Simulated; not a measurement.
# Y2Ge2K2S7Se, a composed functional: a self-consistent calculation at fixed positions

Program: an electronic-structure code (development build), plane waves with its own PAW datasets. The cell is a crystal's, with a point defect. It was generated, and needn't be a real material.

## Input

Lengths are in Å, energies in eV and positions fractional. Keys for the starting density, mixing and convergence are left out.

```yaml
crystal:
  lattice:
    - [6.633774, -0.004183, 0.023614]
    - [-0.004321, 6.568183, -0.063762]
    - [-2.726696, -0.076869, 8.676651]
  atoms:
    - { symbol: "Y", position: [0.234352, 0.484604, 0.548839] }
    - { symbol: "Y", position: [0.76811, 0.988072, 0.446812] }
    - { symbol: Ge, position: [0.778282, 0.517726, 0.680209] }
    - { symbol: Ge, position: [0.206708, 0.012206, 0.326417] }
    - { symbol: K, position: [0.267344, 0.496769, 0.063205] }
    - { symbol: K, position: [0.726007, 0.001497, 0.936089] }
    - { symbol: S, position: [0.573172, 0.520389, 0.841926] }
    - { symbol: S, position: [0.42704, 0.017284, 0.167047] }
    - { symbol: S, position: [0.030827, 0.749917, 0.725203] }
    - { symbol: S, position: [0.974979, 0.258292, 0.28796] }
    - { symbol: S, position: [0.989331, 0.236836, 0.705629] }
    - { symbol: Se, position: [0.013455, 0.749415, 0.304606] }
    - { symbol: S, position: [0.574216, 0.581948, 0.425509] }
    - { symbol: S, position: [0.435594, 0.077503, 0.568213] }
kpoints:
  mp_grid: { grid: [3, 3, 2], shift: [0.5, 0.0, 0.5] }
magnetization:
  spin_polarized: false
scf:
  occupations: { method: gaussian, width: 0.0763 }
  lower_state_search: "off"
hamiltonian:
  pseudopotentials: { kind: paw }
  xc: { exchange: rpbe, correlation: lda }
basis:
  ecutwfc: 420
```

## Result

- Free energy: -31583.8948 eV per cell, -2255.9925 eV per atom (its zero depends on the PAW datasets)
- Energy extrapolated to zero smearing: -31583.8948 eV per cell
- Valence electrons: 126
- k-points at the start of the run: 9
- Spin: not polarised

Electrons near each atom are the smooth valence density's integral over a sphere (radii in Å: Y 1.40, Ge 1.40, K 1.40, S 1.32, Se 1.40). The spheres may overlap, only waves up to 11 Å⁻¹ are summed, and the values aren't ionic charges.

| Atom | Electrons |
|---|---|
| Y 1 | 8.69 |
| Y 2 | 8.73 |
| Ge 3 | 13.22 |
| Ge 4 | 13.50 |
| K 5 | 7.79 |
| K 6 | 7.80 |
| S 7 | 5.35 |
| S 8 | 5.34 |
| S 9 | 5.43 |
| S 10 | 5.48 |
| S 11 | 5.39 |
| Se 12 | 15.41 |
| S 13 | 5.38 |
| S 14 | 5.41 |

Long-wave Fourier components of the smooth valence density, as its integral over the cell times exp(-iG·r), in electrons:

| h k l | d, Å | Re | Im |
|---|---|---|---|
| 0 0 1 | 8.685 | -28.0 | -9.25 |
| 0 1 0 | 6.567 | 0.29 | 9.76 |
| 1 0 0 | 6.336 | 16.6 | -0.60 |
| 1 0 -1 | 6.042 | 13.0 | 10.1 |
| 0 1 -1 | 5.286 | -8.67 | 21.6 |
| 0 1 1 | 5.192 | 7.02 | -27.8 |
| 1 -1 0 | 4.575 | 3.54 | -10.3 |
| 1 1 0 | 4.544 | -1.94 | 7.58 |
| 1 0 1 | 4.520 | -31.7 | -8.69 |
| 1 1 -1 | 4.461 | -5.42 | 8.23 |
| 1 -1 -1 | 4.432 | 3.64 | 12.4 |
| 0 0 2 | 4.343 | -13.1 | 8.17 |
| 1 0 -2 | 4.211 | -19.3 | -7.41 |
| 1 -1 1 | 3.749 | -9.67 | 10.6 |

This state isn't known to be the ground state.
